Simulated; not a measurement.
# Ga3Pt4Nb, PBE: a self-consistent calculation at fixed positions

Program: an electronic-structure code (development build), plane waves with its own PAW datasets. The cell is a crystal's, with a point defect. It was generated, and needn't be a real material.

## Input

Lengths are in Å, energies in eV and positions fractional. Keys for the starting density, mixing and convergence are left out.

```yaml
crystal:
  lattice:
    - [3.99368, 3.750069, -0.006088]
    - [3.95001, -3.70293, -0.056258]
    - [0.030649, -0.026623, -3.727849]
  atoms:
    - { symbol: Ga, position: [0.246401, 0.25861, 0.516958] }
    - { symbol: Ga, position: [0.771157, 0.74249, 0.46512] }
    - { symbol: Pt, position: [0.493566, 0.96984, 0.061848] }
    - { symbol: Pt, position: [0.989197, 0.477, 0.037291] }
    - { symbol: Pt, position: [0.488109, 0.498699, 0.021082] }
    - { symbol: Ga, position: [0.011264, 0.001063, 0.026255] }
    - { symbol: Pt, position: [0.22182, 0.810435, 0.517304] }
    - { symbol: Nb, position: [0.787936, 0.236606, 0.435172] }
kpoints:
  mp_grid: { grid: [4, 4, 5], shift: [0.5, 0.5, 0.5] }
magnetization:
  spin_polarized: false
scf:
  occupations: { method: fermi_dirac }
  lower_state_search: "off"
hamiltonian:
  pseudopotentials: { kind: paw }
  xc: pbe
basis:
  ecutwfc: 420
```

## Result

- Free energy: -65992.9468 eV per cell, -8249.1184 eV per atom (its zero depends on the PAW datasets)
- Energy extrapolated to zero smearing: -65992.8834 eV per cell
- Valence electrons: 124
- k-points at the start of the run: 40
- Spin: not polarised

Electrons near each atom are the smooth valence density's integral over a sphere (radii in Å: Ga 1.40, Pt 1.40, Nb 1.40). The spheres may overlap, only waves up to 11 Å⁻¹ are summed, and the values aren't ionic charges.

| Atom | Electrons |
|---|---|
| Ga 1 | 12.68 |
| Ga 2 | 12.69 |
| Pt 3 | 17.46 |
| Pt 4 | 17.59 |
| Pt 5 | 17.25 |
| Ga 6 | 13.05 |
| Pt 7 | 17.49 |
| Nb 8 | 12.05 |

Long-wave Fourier components of the smooth valence density, as its integral over the cell times exp(-iG·r), in electrons:

| h k l | d, Å | Re | Im |
|---|---|---|---|
| 1 0 0 | 5.467 | 3.04 | -6.47 |
| 0 1 0 | 5.402 | 1.46 | 4.22 |
| 1 1 0 | 3.971 | -1.25 | -8.40 |
| 0 0 1 | 3.727 | 6.70 | -14.4 |
| 1 -1 0 | 3.726 | -1.48 | -2.05 |
| 0 1 1 | 3.099 | -6.88 | -4.91 |
| 1 0 1 | 3.081 | 0.38 | 4.64 |
| 1 0 -1 | 3.078 | -13.0 | 2.90 |
| 0 1 -1 | 3.038 | -5.58 | -2.07 |
| 1 1 1 | 2.740 | 0.29 | 0.71 |
| 2 0 0 | 2.734 | 6.45 | 3.63 |
| 0 2 0 | 2.701 | 6.81 | 12.4 |
| 1 1 -1 | 2.696 | 3.20 | -4.81 |
| 1 -1 -1 | 2.654 | -5.26 | 2.70 |

This state isn't known to be the ground state.
